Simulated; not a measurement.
# CdF2O6, r2SCAN: a self-consistent calculation at fixed positions

Program: an electronic-structure code (development build), plane waves with its own PAW datasets. The cell is a known structure type with other elements put in, at an estimated volume. It was generated, and needn't be a real material.

## Input

Lengths are in Å, energies in eV and positions fractional. Keys for the starting density, mixing and convergence are left out.

```yaml
crystal:
  lattice:
    - [4.481902, 0.0, 0.0]
    - [-2.240951, 3.881443, 0.0]
    - [0.0, 0.0, 4.518208]
  atoms:
    - { symbol: Cd, position: [0.0, 0.0, 0.0] }
    - { symbol: F, position: [0.33333, 0.66667, 0.5] }
    - { symbol: F, position: [0.66667, 0.33333, 0.5] }
    - { symbol: O, position: [0.6243, 0.0, 0.2913] }
    - { symbol: O, position: [0.0, 0.6243, 0.2913] }
    - { symbol: O, position: [0.3757, 0.3757, 0.2913] }
    - { symbol: O, position: [0.0, 0.3757, 0.7087] }
    - { symbol: O, position: [0.3757, 0.0, 0.7087] }
    - { symbol: O, position: [0.6243, 0.6243, 0.7087] }
kpoints:
  mp_grid: { grid: [5, 5, 4], shift: [0.0, 0.0, 0.0] }
magnetization:
  spin_polarized: false
scf:
  occupations: { method: cold, width: 0.1374 }
  lower_state_search: "off"
hamiltonian:
  pseudopotentials: { kind: paw }
  xc: r2scan
basis:
  ecutwfc: 500
```

## Result

- Free energy: -13257.6815 eV per cell, -1473.0757 eV per atom (its zero depends on the PAW datasets)
- Energy extrapolated to zero smearing: -13257.6878 eV per cell
- Valence electrons: 70
- k-points at the start of the run: 17
- Spin: not polarised

Electrons near each atom are the smooth valence density's integral over a sphere (radii in Å: Cd 1.40, F 0.96, O 0.95). The spheres may overlap, only waves up to 11 Å⁻¹ are summed, and the values aren't ionic charges.

| Atom | Electrons |
|---|---|
| Cd 1 | 18.98 |
| F 2 | 6.66 |
| F 3 | 6.66 |
| O 4 | 5.46 |
| O 5 | 5.46 |
| O 6 | 5.46 |
| O 7 | 5.46 |
| O 8 | 5.46 |
| O 9 | 5.46 |

Long-wave Fourier components of the smooth valence density, as its integral over the cell times exp(-iG·r), in electrons:

| h k l | d, Å | Re | Im |
|---|---|---|---|
| 0 0 1 | 4.518 | -3.53 | 0.00 |
| 0 1 0 | 3.881 | 5.64 | 0.00 |
| 1 0 0 | 3.881 | 5.64 | 0.00 |
| 1 -1 0 | 3.881 | 5.64 | 0.00 |
| 0 1 1 | 2.944 | 19.0 | 0.00 |
| 0 1 -1 | 2.944 | 19.0 | 0.00 |
| 1 0 1 | 2.944 | 19.0 | 0.00 |
| 1 0 -1 | 2.944 | 19.0 | 0.00 |
| 1 -1 1 | 2.944 | 19.0 | 0.00 |
| 1 -1 -1 | 2.944 | 19.0 | 0.00 |
| 0 0 2 | 2.259 | 1.37 | 0.00 |
| 1 1 0 | 2.241 | 9.35 | 0.00 |
| 1 -2 0 | 2.241 | 9.35 | 0.00 |
| 2 -1 0 | 2.241 | 9.35 | 0.00 |

This state isn't known to be the ground state.
